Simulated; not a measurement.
# Pt2F8Zr3Ag2, PBEsol: a self-consistent calculation at fixed positions

Program: an electronic-structure code (development build), plane waves with its own PAW datasets. The cell is a stack of two films. It was generated, and needn't be a real material.

## Input

Lengths are in Å, energies in eV and positions fractional. Keys for the starting density, mixing and convergence are left out.

```yaml
crystal:
  lattice:
    - [5.424916, -0.006791, -0.07626]
    - [0.008133, -6.379972, -0.039451]
    - [-0.163299, 0.070538, 11.408812]
  atoms:
    - { symbol: Pt, position: [0.964315, 0.172037, 0.07508] }
    - { symbol: Pt, position: [0.731034, 0.714055, 0.064342] }
    - { symbol: F, position: [0.444632, 0.684761, 0.18745] }
    - { symbol: F, position: [0.932253, 0.201497, 0.251153] }
    - { symbol: F, position: [0.703349, 0.377865, 0.072845] }
    - { symbol: F, position: [0.736947, 0.978562, 0.068029] }
    - { symbol: F, position: [0.94721, 0.714781, 0.179736] }
    - { symbol: F, position: [0.439313, 0.147964, 0.256094] }
    - { symbol: F, position: [0.170655, 0.38954, 0.085529] }
    - { symbol: F, position: [0.185281, 0.01137, 0.068778] }
    - { symbol: Zr, position: [0.612462, 0.904338, 0.805047] }
    - { symbol: Ag, position: [0.112963, 0.414921, 0.814694] }
    - { symbol: Zr, position: [0.111482, 0.888658, 0.512582] }
    - { symbol: Ag, position: [0.123474, 0.868259, 0.794605] }
    - { symbol: Zr, position: [0.596951, 0.901721, 0.503485] }
kpoints:
  mp_grid: { grid: [4, 3, 2], shift: [0.0, 0.0, 0.5] }
magnetization:
  spin_polarized: false
scf:
  occupations: { method: fermi_dirac }
  lower_state_search: "off"
hamiltonian:
  pseudopotentials: { kind: paw }
  xc: pbesol
basis:
  ecutwfc: 420
```

## Result

- Free energy: -58571.0236 eV per cell, -3904.7349 eV per atom (its zero depends on the PAW datasets)
- Energy extrapolated to zero smearing: -58570.7125 eV per cell
- Valence electrons: 166
- k-points at the start of the run: 12
- Spin: not polarised

Electrons near each atom are the smooth valence density's integral over a sphere (radii in Å: Pt 1.40, F 0.96, Zr 1.40, Ag 1.40). The spheres may overlap, only waves up to 11 Å⁻¹ are summed, and the values aren't ionic charges.

| Atom | Electrons |
|---|---|
| Pt 1 | 19.27 |
| Pt 2 | 17.96 |
| F 3 | 6.55 |
| F 4 | 6.58 |
| F 5 | 6.72 |
| F 6 | 7.16 |
| F 7 | 6.80 |
| F 8 | 6.48 |
| F 9 | 6.77 |
| F 10 | 7.09 |
| Zr 11 | 9.75 |
| Ag 12 | 17.76 |
| Zr 13 | 9.98 |
| Ag 14 | 18.03 |
| Zr 15 | 9.98 |

Long-wave Fourier components of the smooth valence density, as its integral over the cell times exp(-iG·r), in electrons:

| h k l | d, Å | Re | Im |
|---|---|---|---|
| 0 0 1 | 11.405 | 54.9 | -7.31 |
| 0 1 0 | 6.380 | 29.4 | 15.4 |
| 0 0 2 | 5.702 | -1.68 | -28.6 |
| 0 1 -1 | 5.597 | 4.01 | -10.8 |
| 0 1 1 | 5.539 | -24.6 | -8.87 |
| 1 0 0 | 5.423 | 32.7 | 2.00 |
| 1 0 -1 | 4.952 | -1.99 | 2.80 |
| 1 0 1 | 4.845 | 43.0 | 22.0 |
| 0 1 -2 | 4.278 | 8.91 | 6.01 |
| 0 1 2 | 4.226 | 10.0 | 0.47 |
| 1 1 0 | 4.137 | -11.3 | -11.6 |
| 1 -1 0 | 4.127 | 8.30 | 19.2 |
| 1 0 -2 | 3.987 | -25.1 | 26.0 |
| 1 1 -1 | 3.926 | 3.94 | -6.89 |

This state isn't known to be the ground state.
